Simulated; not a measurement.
# Tl3Y3B3, HSE06: a self-consistent calculation at fixed positions

Program: an electronic-structure code (development build), plane waves with its own PAW datasets. The cell is a known structure type with other elements put in, then strained and with its atoms displaced. It was generated, and needn't be a real material.

## Input

Lengths are in Å, energies in eV and positions fractional. Keys for the starting density, mixing and convergence are left out.

```yaml
crystal:
  lattice:
    - [3.630661, 6.254552, 0.009576]
    - [-3.570219, 6.219656, 0.008295]
    - [0.000785, 0.006322, 4.41638]
  atoms:
    - { symbol: Tl, position: [0.367288, 0.301619, 0.525558] }
    - { symbol: Tl, position: [0.688567, 0.64862, 0.503633] }
    - { symbol: "Y", position: [0.547096, 0.445945, 0.974691] }
    - { symbol: "Y", position: [0.363187, 0.013318, 0.992321] }
    - { symbol: "Y", position: [0.007647, 0.55326, 0.013218] }
    - { symbol: Tl, position: [0.986675, 0.000568, 0.026824] }
    - { symbol: B, position: [0.248273, 0.772227, 0.475083] }
    - { symbol: B, position: [0.743192, 0.021416, 0.540932] }
    - { symbol: B, position: [0.988208, 0.229423, 0.510162] }
kpoints:
  mp_grid: { grid: [2, 2, 3], shift: [0, 0, 0] }
magnetization:
  spin_polarized: false
scf:
  occupations: { method: fermi_dirac }
hamiltonian:
  pseudopotentials: { kind: paw }
  xc: hse06
basis:
  ecutwfc: 420
```

## Result

The hybrid ran on the mesh above. Its free energy and density were then corrected to a 3×3×4 mesh, by adding the change that a PBE run showed between the two meshes.

- Free energy: -46357.3275 eV per cell, -5150.8142 eV per atom (its zero depends on the PAW datasets)
- Valence electrons: 81
- k-points at the start of the run: 8
- Spin: not polarised

Electrons near each atom are the smooth valence density's integral over a sphere (radii in Å: Tl 1.40, Y 1.40, B 1.15). The spheres may overlap, only waves up to 11 Å⁻¹ are summed, and the values aren't ionic charges.

| Atom | Electrons |
|---|---|
| Tl 1 | 11.59 |
| Tl 2 | 11.50 |
| Y 3 | 8.81 |
| Y 4 | 8.83 |
| Y 5 | 8.77 |
| Tl 6 | 11.41 |
| B 7 | 2.14 |
| B 8 | 2.17 |
| B 9 | 2.15 |

Long-wave Fourier components of the smooth valence density, as its integral over the cell times exp(-iG·r), in electrons:

| h k l | d, Å | Re | Im |
|---|---|---|---|
| 1 0 0 | 6.263 | -3.65 | -1.46 |
| 1 1 0 | 6.237 | -2.67 | -1.73 |
| 0 1 0 | 6.210 | -3.83 | -2.75 |
| 0 0 1 | 4.416 | 6.30 | 1.44 |
| 2 1 0 | 3.616 | 10.8 | 5.31 |
| 1 0 1 | 3.612 | 11.4 | -8.20 |
| 1 1 1 | 3.609 | 9.22 | -2.03 |
| 1 0 -1 | 3.606 | 11.1 | -0.36 |
| 0 1 1 | 3.601 | 10.1 | -0.90 |
| 1 -1 0 | 3.600 | 17.5 | -12.0 |
| 1 1 -1 | 3.599 | 11.0 | 0.06 |
| 0 1 -1 | 3.597 | 6.00 | 2.40 |
| 1 2 0 | 3.586 | 18.0 | -4.73 |
| 2 0 0 | 3.131 | 8.76 | 5.30 |

This state isn't known to be the ground state.
